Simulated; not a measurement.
# Y2C2I2, r2SCAN: a self-consistent calculation at fixed positions

Program: an electronic-structure code (development build), plane waves with its own PAW datasets. The cell is a slab in vacuum. It was generated, and needn't be a real material.

## Input

Lengths are in Å, energies in eV and positions fractional. Keys for the starting density, mixing and convergence are left out.

```yaml
crystal:
  lattice:
    - [3.767268, 0.0, 0.0]
    - [-1.921021, 3.473388, 0.0]
    - [0.0, 0.0, 20.128287]
  atoms:
    - { symbol: "Y", position: [0.19454, 0.416976, 0.191548] }
    - { symbol: "Y", position: [0.87877, 0.864414, 0.335194] }
    - { symbol: C, position: [0.408524, 0.986918, 0.244751] }
    - { symbol: C, position: [0.629495, 0.263969, 0.274114] }
    - { symbol: I, position: [0.204692, 0.493946, 0.428217] }
    - { symbol: I, position: [0.809249, 0.704877, 0.090964] }
kpoints:
  mp_grid: { grid: [6, 5, 1], shift: [0.5, 0.0, 0.0] }
magnetization:
  spin_polarized: false
scf:
  occupations: { method: fermi_dirac }
  lower_state_search: "off"
hamiltonian:
  pseudopotentials: { kind: paw }
  xc: r2scan
basis:
  ecutwfc: 500
```

## Result

- Free energy: -23283.4205 eV per cell, -3880.5701 eV per atom (its zero depends on the PAW datasets)
- Energy extrapolated to zero smearing: -23283.4005 eV per cell
- Valence electrons: 64
- k-points at the start of the run: 15
- Spin: not polarised

Electrons near each atom are the smooth valence density's integral over a sphere (radii in Å: Y 1.40, C 1.06, I 1.40). The spheres may overlap, only waves up to 11 Å⁻¹ are summed, and the values aren't ionic charges.

| Atom | Electrons |
|---|---|
| Y 1 | 9.04 |
| Y 2 | 9.01 |
| C 3 | 4.67 |
| C 4 | 4.63 |
| I 5 | 15.26 |
| I 6 | 15.23 |

Long-wave Fourier components of the smooth valence density, as its integral over the cell times exp(-iG·r), in electrons:

| h k l | d, Å | Re | Im |
|---|---|---|---|
| 0 0 1 | 20.128 | -3.07 | -43.5 |
| 0 0 2 | 10.064 | -3.16 | 0.96 |
| 0 0 3 | 6.709 | -3.19 | -18.9 |
| 0 0 4 | 5.032 | -9.66 | 2.73 |
| 0 0 5 | 4.026 | -2.13 | -10.4 |
| 0 1 0 | 3.473 | -13.5 | 9.64 |
| 0 1 1 | 3.423 | 8.16 | 12.2 |
| 0 1 -1 | 3.423 | -0.68 | 0.78 |
| 0 0 6 | 3.355 | -15.6 | 4.25 |
| 1 -1 0 | 3.326 | 8.77 | 5.96 |
| 1 0 0 | 3.297 | 9.23 | -1.29 |
| 0 1 2 | 3.283 | -3.44 | 6.89 |
| 0 1 -2 | 3.283 | -13.4 | 5.70 |
| 1 -1 1 | 3.282 | 9.94 | -17.9 |

This state isn't known to be the ground state.
